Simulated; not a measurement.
# Na4I2O, PBE: a self-consistent calculation at fixed positions

Program: an electronic-structure code (development build), plane waves with its own PAW datasets. The cell is a crystal's, with a point defect. It was generated, and needn't be a real material.

## Input

Lengths are in Å, energies in eV and positions fractional. Keys for the starting density, mixing and convergence are left out.

```yaml
crystal:
  lattice:
    - [0.035282, 4.829323, -0.08333]
    - [4.768262, 0.035282, -0.03328]
    - [2.458768, 2.575016, -8.166032]
  atoms:
    - { symbol: Na, position: [0.398454, 0.410243, 0.255081] }
    - { symbol: I, position: [0.623542, 0.625444, 0.732803] }
    - { symbol: Na, position: [0.13793, 0.159137, 0.688185] }
    - { symbol: Na, position: [0.844696, 0.790159, 0.373655] }
    - { symbol: Na, position: [0.495011, 0.977578, 0.008934] }
    - { symbol: I, position: [0.997308, 0.542412, 0.984944] }
    - { symbol: O, position: [0.964365, 0.9957, 0.99527] }
kpoints:
  mp_grid: { grid: [4, 4, 3], shift: [0.5, 0.5, 0.0] }
magnetization:
  spin_polarized: false
scf:
  occupations: { method: methfessel_paxton, width: 0.0767 }
  lower_state_search: "off"
hamiltonian:
  pseudopotentials: { kind: paw }
  xc: pbe
basis:
  ecutwfc: 420
```

## Result

- Free energy: -21539.5676 eV per cell, -3077.0811 eV per atom (its zero depends on the PAW datasets)
- Energy extrapolated to zero smearing: -21539.5676 eV per cell
- Valence electrons: 76
- k-points at the start of the run: 24
- Spin: not polarised

Electrons near each atom are the smooth valence density's integral over a sphere (radii in Å: Na 1.40, I 1.40, O 0.95). The spheres may overlap, only waves up to 11 Å⁻¹ are summed, and the values aren't ionic charges.

| Atom | Electrons |
|---|---|
| Na 1 | 8.27 |
| I 2 | 15.17 |
| Na 3 | 8.21 |
| Na 4 | 8.23 |
| Na 5 | 8.35 |
| I 6 | 15.12 |
| O 7 | 5.53 |

Long-wave Fourier components of the smooth valence density, as the integral over the cell of the density times exp(-iG·r), in electrons:

| h k l | d, Å | Re | Im |
|---|---|---|---|
| 0 0 1 | 8.104 | 18.9 | 10.1 |
| 1 0 1 | 4.670 | 3.30 | -1.94 |
| 0 1 1 | 4.591 | -4.04 | -1.02 |
| 1 0 0 | 4.583 | 4.56 | 6.58 |
| 0 1 0 | 4.557 | -9.67 | 11.1 |
| 0 0 2 | 4.052 | -0.15 | 1.67 |
| 1 0 2 | 3.663 | 12.1 | 6.50 |
| 0 1 2 | 3.599 | 2.79 | 1.96 |
| 0 1 -1 | 3.551 | 1.13 | 1.81 |
| 1 0 -1 | 3.539 | 8.91 | -2.19 |
| 1 1 1 | 3.417 | 18.2 | 1.08 |
| 1 -1 0 | 3.368 | 18.6 | -2.10 |
| 1 1 2 | 3.188 | -26.2 | 7.33 |
| 1 -1 1 | 3.126 | -22.2 | 4.94 |

This state isn't known to be the ground state.
